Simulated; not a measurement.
# FeIr, a composed functional: a self-consistent calculation at fixed positions

Program: an electronic-structure code (development build), plane waves with its own PAW datasets. The cell is a known structure type with other elements put in, at an estimated volume. It was generated, and needn't be a real material.

## Input

Lengths are in Å, energies in eV and positions fractional. Keys for the starting density, mixing and convergence are left out.

```yaml
crystal:
  lattice:
    - [0.0, 2.19824609, 2.19824609]
    - [2.19824609, 0.0, 2.19824609]
    - [2.19824609, 2.19824609, 0.0]
  atoms:
    - { symbol: Fe, position: [0.0, 0.0, 0.0], spin: 2.8 }
    - { symbol: Ir, position: [0.5, 0.5, 0.5], spin: 0.7 }
  symmetry: { detect: false, time_reversal: true }
kpoints:
  mp_grid: { grid: [7, 7, 7], shift: [0, 0, 0] }
magnetization:
  spin_polarized: true
scf:
  occupations: { method: fermi_dirac }
hamiltonian:
  pseudopotentials: { kind: paw }
  xc: { preset: r2scan0, exx: 0.245 }
basis:
  ecutwfc: 500
```

## Result

- Free energy: -16424.2693 eV per cell, -8212.1347 eV per atom (its zero depends on the PAW datasets)
- Valence electrons: 33
- Spin: collinear
- Total spin moment of the cell: about 3.4 μB

Electrons near each atom are the smooth valence density's integral over a sphere (radii in Å: Fe 1.40, Ir 1.40). The spheres may overlap, only waves up to 11 Å⁻¹ are summed, and the values aren't ionic charges. The spin moments are the program's own, from other spheres that don't overlap.

| Atom | Electrons | Spin moment, μB |
|---|---|---|
| Fe 1 | 17.88 | 2.83 |
| Ir 2 | 17.21 | 0.46 |

Long-wave Fourier components of the smooth valence density, as its integral over the cell times exp(-iG·r), in electrons:

| h k l | d, Å | Re | Im |
|---|---|---|---|
| 0 0 1 | 2.538 | 1.95 | 0.00 |
| 0 1 0 | 2.538 | 1.95 | 0.00 |
| 1 0 0 | 2.538 | 1.95 | 0.00 |
| 1 1 1 | 2.538 | 1.95 | 0.00 |
| 0 1 1 | 2.198 | 15.9 | 0.00 |
| 1 0 1 | 2.198 | 15.9 | 0.00 |
| 1 1 0 | 2.198 | 15.9 | 0.00 |
| 1 2 1 | 1.554 | 9.46 | 0.00 |
| 2 1 1 | 1.554 | 9.46 | 0.00 |
| 0 1 -1 | 1.554 | 9.46 | 0.00 |
| 1 0 -1 | 1.554 | 9.46 | 0.00 |
| 1 1 2 | 1.554 | 9.46 | 0.00 |
| 1 -1 0 | 1.554 | 9.46 | 0.00 |
| 0 1 2 | 1.326 | 3.03 | 0.00 |

This state isn't known to be the ground state.
